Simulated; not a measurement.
# Rb2FeF6Na, ωPBEh: a self-consistent calculation at fixed positions

Program: an electronic-structure code (development build), plane waves with its own PAW datasets. The cell is a known structure type with other elements put in, then strained and with its atoms displaced. It was generated, and needn't be a real material.

## Input

Lengths are in Å, energies in eV and positions fractional. Keys for the starting density, mixing and convergence are left out.

```yaml
crystal:
  lattice:
    - [-0.004204, 4.414772, 4.413327]
    - [4.403372, 0.002958, 4.406164]
    - [4.406286, 4.410523, 4.4e-05]
  atoms:
    - { symbol: Rb, position: [0.276213, 0.227949, 0.187684] }
    - { symbol: Rb, position: [0.775171, 0.769945, 0.709357] }
    - { symbol: Fe, position: [0.988353, 0.010403, 0.033187] }
    - { symbol: F, position: [0.731699, 0.251584, 0.209651] }
    - { symbol: F, position: [0.238021, 0.755042, 0.218797] }
    - { symbol: F, position: [0.190998, 0.735435, 0.855848] }
    - { symbol: F, position: [0.754123, 0.243246, 0.76235] }
    - { symbol: F, position: [0.136533, 0.238824, 0.779018] }
    - { symbol: F, position: [0.772162, 0.76772, 0.264843] }
    - { symbol: Na, position: [0.463956, 0.558248, 0.484192] }
kpoints:
  mp_grid: { grid: [2, 2, 2], shift: [0, 0, 0] }
magnetization:
  spin_polarized: false
scf:
  occupations: { method: fermi_dirac }
hamiltonian:
  pseudopotentials: { kind: paw }
  xc: wpbeh
basis:
  ecutwfc: 420
```

## Result

The hybrid ran on the mesh above. Its free energy and density were then corrected to a 4×4×4 mesh, by adding the change that a PBE run showed between the two meshes.

- Free energy: -17362.3693 eV per cell, -1736.2369 eV per atom (its zero depends on the PAW datasets)
- Valence electrons: 85
- k-points at the start of the run: 8
- Spin: not polarised

Electrons near each atom are the smooth valence density's integral over a sphere (radii in Å: Rb 1.40, Fe 1.40, F 0.96, Na 1.40). The spheres may overlap, only waves up to 11 Å⁻¹ are summed, and the values aren't ionic charges.

| Atom | Electrons |
|---|---|
| Rb 1 | 7.46 |
| Rb 2 | 7.45 |
| Fe 3 | 16.34 |
| F 4 | 6.73 |
| F 5 | 6.73 |
| F 6 | 6.71 |
| F 7 | 6.69 |
| F 8 | 6.78 |
| F 9 | 6.71 |
| Na 10 | 8.26 |

Long-wave Fourier components of the smooth valence density, as its integral over the cell times exp(-iG·r), in electrons:

| h k l | d, Å | Re | Im |
|---|---|---|---|
| 1 0 0 | 5.097 | 13.5 | 1.35 |
| 1 1 1 | 5.091 | 14.6 | -1.42 |
| 0 0 1 | 5.091 | 14.6 | -4.46 |
| 0 1 0 | 5.086 | 9.08 | 1.89 |
| 1 0 1 | 4.411 | 19.4 | -0.20 |
| 1 1 0 | 4.410 | 23.0 | 1.89 |
| 0 1 1 | 4.407 | 22.4 | -8.59 |
| 2 1 1 | 3.121 | 19.6 | -0.72 |
| 1 0 -1 | 3.120 | 19.0 | -8.72 |
| 1 -1 0 | 3.118 | 13.2 | 4.61 |
| 1 1 2 | 3.117 | 15.8 | -0.79 |
| 0 1 -1 | 3.116 | 12.9 | -2.43 |
| 1 2 1 | 3.115 | 16.1 | -5.51 |
| 2 1 0 | 2.662 | -0.58 | -2.26 |

This state isn't known to be the ground state.
